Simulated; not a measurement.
# Ba2H2Si2Ga2Bi2Te2, a composed functional: a self-consistent calculation at fixed positions

Program: an electronic-structure code (development build), plane waves with its own PAW datasets. The cell is a stack of two films. It was generated, and needn't be a real material.

## Input

Lengths are in Å, energies in eV and positions fractional. Keys for the starting density, mixing and convergence are left out.

```yaml
crystal:
  lattice:
    - [4.324932, 0.027776, -0.063002]
    - [-2.18652, -3.666302, -0.005488]
    - [-0.268738, 0.182188, 19.049429]
  atoms:
    - { symbol: Ba, position: [0.016804, 0.734951, 0.198611] }
    - { symbol: Ba, position: [0.003059, 0.732087, 0.461578] }
    - { symbol: H, position: [0.35199, 0.395463, 0.16314] }
    - { symbol: H, position: [0.343235, 0.376527, 0.429584] }
    - { symbol: Si, position: [0.699926, 0.068743, 0.061802] }
    - { symbol: Si, position: [0.670876, 0.053345, 0.319642] }
    - { symbol: Ga, position: [0.366385, 0.393664, 0.082707] }
    - { symbol: Ga, position: [0.339844, 0.395776, 0.34601] }
    - { symbol: Bi, position: [0.047231, 0.819047, 0.608008] }
    - { symbol: Bi, position: [0.724452, 0.162964, 0.82113] }
    - { symbol: Te, position: [0.386674, 0.464458, 0.704939] }
    - { symbol: Te, position: [0.067191, 0.8457, 0.917816] }
kpoints:
  mp_grid: { grid: [5, 5, 1], shift: [0.5, 0.5, 0.0] }
magnetization:
  spin_polarized: false
scf:
  occupations: { method: fermi_dirac, width: 0.0149 }
  lower_state_search: "off"
hamiltonian:
  pseudopotentials: { kind: paw }
  xc: { exchange: { pbe: 0.23, rpw86: 0.77 }, correlation: pbe }
basis:
  ecutwfc: 420
```

## Result

- Free energy: -59884.4445 eV per cell, -4990.3704 eV per atom (its zero depends on the PAW datasets)
- Energy extrapolated to zero smearing: -59884.4421 eV per cell
- Valence electrons: 118
- k-points at the start of the run: 13
- Spin: not polarised

Electrons near each atom are the smooth valence density's integral over a sphere (radii in Å: Ba 1.40, H 0.66, Si 1.40, Ga 1.40, Bi 1.40, Te 1.40). The spheres may overlap, only waves up to 11 Å⁻¹ are summed, and the values aren't ionic charges.

| Atom | Electrons |
|---|---|
| Ba 1 | 7.43 |
| Ba 2 | 7.50 |
| H 3 | 0.76 |
| H 4 | 0.74 |
| Si 5 | 3.20 |
| Si 6 | 3.33 |
| Ga 7 | 12.38 |
| Ga 8 | 12.33 |
| Bi 9 | 12.87 |
| Bi 10 | 12.73 |
| Te 11 | 14.08 |
| Te 12 | 14.00 |

Long-wave Fourier components of the smooth valence density, as its integral over the cell times exp(-iG·r), in electrons:

| h k l | d, Å | Re | Im |
|---|---|---|---|
| 0 0 1 | 19.041 | 3.33 | 10.7 |
| 0 0 2 | 9.520 | -7.66 | 1.86 |
| 0 0 3 | 6.347 | 6.92 | -5.03 |
| 0 0 4 | 4.760 | -22.8 | -2.42 |
| 0 0 5 | 3.808 | -11.5 | -0.68 |
| 1 -1 0 | 3.742 | 21.1 | -12.9 |
| 1 0 0 | 3.699 | 4.23 | -19.7 |
| 1 -1 -1 | 3.683 | -6.29 | 9.18 |
| 1 -1 1 | 3.662 | 0.05 | -6.59 |
| 1 0 -1 | 3.655 | 5.01 | -1.48 |
| 0 1 0 | 3.652 | -10.3 | 1.67 |
| 1 0 1 | 3.607 | -10.1 | 8.77 |
| 0 1 -1 | 3.600 | 10.6 | -16.0 |
| 0 1 1 | 3.573 | 1.81 | 2.75 |

This state isn't known to be the ground state.
